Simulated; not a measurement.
# S4Ru2, a composed functional: a self-consistent calculation at fixed positions

Program: an electronic-structure code (development build), plane waves with its own PAW datasets. The cell is a known structure type with other elements put in, at an estimated volume. It was generated, and needn't be a real material.

## Input

Lengths are in Å, energies in eV and positions fractional. Keys for the starting density, mixing and convergence are left out.

```yaml
crystal:
  lattice:
    - [1.56234231, 2.70605411, 0.0]
    - [-1.56234231, 2.70605411, 0.0]
    - [0.0, 0.0, 12.25925426]
  atoms:
    - { symbol: S, position: [0.3333, 0.3334, 0.625] }
    - { symbol: S, position: [0.6666, 0.6667, 0.125] }
    - { symbol: S, position: [0.3333, 0.3334, 0.875] }
    - { symbol: S, position: [0.6667, 0.6667, 0.375] }
    - { symbol: Ru, position: [0.3333, 0.3334, 0.25] }
    - { symbol: Ru, position: [0.6666, 0.6667, 0.75] }
kpoints:
  mp_grid: { grid: [7, 7, 2], shift: [0.0, 0.0, 0.0] }
magnetization:
  spin_polarized: false
scf:
  occupations: { method: gaussian, width: 0.1369 }
  lower_state_search: "off"
hamiltonian:
  pseudopotentials: { kind: paw }
  xc: { exchange: rpw86, correlation: pbe }
basis:
  ecutwfc: 420
```

## Result

- Free energy: -15508.0673 eV per cell, -2584.6779 eV per atom (its zero depends on the PAW datasets)
- Energy extrapolated to zero smearing: -15508.0411 eV per cell
- Valence electrons: 56
- k-points at the start of the run: 50
- Spin: not polarised

Electrons near each atom are the smooth valence density's integral over a sphere (radii in Å: S 1.32, Ru 1.40). The spheres may overlap, only waves up to 11 Å⁻¹ are summed, and the values aren't ionic charges.

| Atom | Electrons |
|---|---|
| S 1 | 5.43 |
| S 2 | 5.43 |
| S 3 | 5.43 |
| S 4 | 5.43 |
| Ru 5 | 15.48 |
| Ru 6 | 15.48 |

Long-wave Fourier components of the smooth valence density, as its integral over the cell times exp(-iG·r), in electrons:

| h k l | d, Å | Re | Im |
|---|---|---|---|
| 0 0 2 | 6.130 | -27.9 | 0.00 |
| 0 0 4 | 3.065 | 9.11 | 0.00 |
| 0 1 0 | 2.706 | -13.0 | 0.00 |
| 1 0 0 | 2.706 | -13.0 | 0.00 |
| 1 1 0 | 2.706 | -13.0 | 0.00 |
| 0 1 1 | 2.642 | -9.70 | 0.00 |
| 0 1 -1 | 2.642 | 9.70 | 0.00 |
| 1 0 1 | 2.642 | -9.70 | 0.00 |
| 1 0 -1 | 2.642 | 9.70 | 0.00 |
| 1 1 1 | 2.642 | 9.71 | 0.00 |
| 1 1 -1 | 2.642 | -9.71 | 0.00 |
| 0 1 2 | 2.475 | 7.85 | 0.00 |
| 0 1 -2 | 2.475 | 7.85 | 0.00 |
| 1 0 2 | 2.475 | 7.85 | 0.00 |

This state isn't known to be the ground state.
